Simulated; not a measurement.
# Se8Sc5Tl, PBE: a self-consistent calculation at fixed positions

Program: an electronic-structure code (development build), plane waves with its own PAW datasets. The cell is a known structure type with other elements put in, then strained and with its atoms displaced. It was generated, and needn't be a real material.

## Input

Lengths are in Å, energies in eV and positions fractional. Keys for the starting density, mixing and convergence are left out.

```yaml
crystal:
  lattice:
    - [-0.001609, 3.769371, -0.040856]
    - [9.513359, -1.888872, -0.379368]
    - [2.678469, 0.097301, -9.356978]
  atoms:
    - { symbol: Se, position: [0.937114, 0.849665, 0.651217] }
    - { symbol: Se, position: [0.090473, 0.158665, 0.332312] }
    - { symbol: Sc, position: [0.790053, 0.576342, 0.835904] }
    - { symbol: Sc, position: [0.222282, 0.401694, 0.161243] }
    - { symbol: Se, position: [0.689316, 0.323561, 0.998703] }
    - { symbol: Se, position: [0.350881, 0.663242, 0.989095] }
    - { symbol: Sc, position: [0.161378, 0.32301, 0.514864] }
    - { symbol: Sc, position: [0.844295, 0.682641, 0.478967] }
    - { symbol: Se, position: [0.608289, 0.173981, 0.679251] }
    - { symbol: Se, position: [0.434279, 0.836178, 0.335773] }
    - { symbol: Se, position: [0.248965, 0.530153, 0.651755] }
    - { symbol: Se, position: [0.691531, 0.466301, 0.352703] }
    - { symbol: Sc, position: [0.466057, 0.010146, 0.499496] }
    - { symbol: Tl, position: [0.01557, 0.009765, 0.99611] }
kpoints:
  mp_grid: { grid: [5, 2, 2], shift: [0.5, 0.5, 0.0] }
magnetization:
  spin_polarized: false
scf:
  occupations: { method: fermi_dirac }
  lower_state_search: "off"
hamiltonian:
  pseudopotentials: { kind: paw }
  xc: pbe
basis:
  ecutwfc: 420
```

## Result

- Free energy: -65895.8460 eV per cell, -4706.8461 eV per atom (its zero depends on the PAW datasets)
- Energy extrapolated to zero smearing: -65895.8442 eV per cell
- Valence electrons: 196
- k-points at the start of the run: 10
- Spin: not polarised

Electrons near each atom are the smooth valence density's integral over a sphere (radii in Å: Se 1.40, Sc 1.40, Tl 1.40). The spheres may overlap, only waves up to 11 Å⁻¹ are summed, and the values aren't ionic charges.

| Atom | Electrons |
|---|---|
| Se 1 | 15.26 |
| Se 2 | 15.32 |
| Sc 3 | 9.70 |
| Sc 4 | 9.72 |
| Se 5 | 15.15 |
| Se 6 | 15.12 |
| Sc 7 | 9.79 |
| Sc 8 | 9.79 |
| Se 9 | 15.14 |
| Se 10 | 15.19 |
| Se 11 | 15.24 |
| Se 12 | 15.27 |
| Sc 13 | 9.80 |
| Tl 14 | 11.08 |

Long-wave Fourier components of the smooth valence density, as its integral over the cell times exp(-iG·r), in electrons:

| h k l | d, Å | Re | Im |
|---|---|---|---|
| 0 0 1 | 9.235 | -26.2 | 1.24 |
| 0 1 0 | 9.035 | -16.4 | -4.24 |
| 0 1 1 | 7.805 | -22.0 | -4.47 |
| 0 1 -1 | 5.631 | -2.23 | -1.32 |
| 0 1 2 | 4.765 | -7.85 | 1.62 |
| 0 2 1 | 4.683 | 18.0 | -2.34 |
| 0 0 2 | 4.617 | 19.1 | 3.52 |
| 0 2 0 | 4.518 | 1.04 | 0.00 |
| 0 2 2 | 3.902 | 4.37 | 0.94 |
| 1 -1 0 | 3.695 | 0.78 | 0.12 |
| 1 0 0 | 3.684 | -3.21 | -1.09 |
| 0 1 -2 | 3.669 | 4.00 | 3.74 |
| 0 2 -1 | 3.631 | -19.0 | -5.55 |
| 1 0 1 | 3.527 | -13.5 | 6.97 |

This state isn't known to be the ground state.
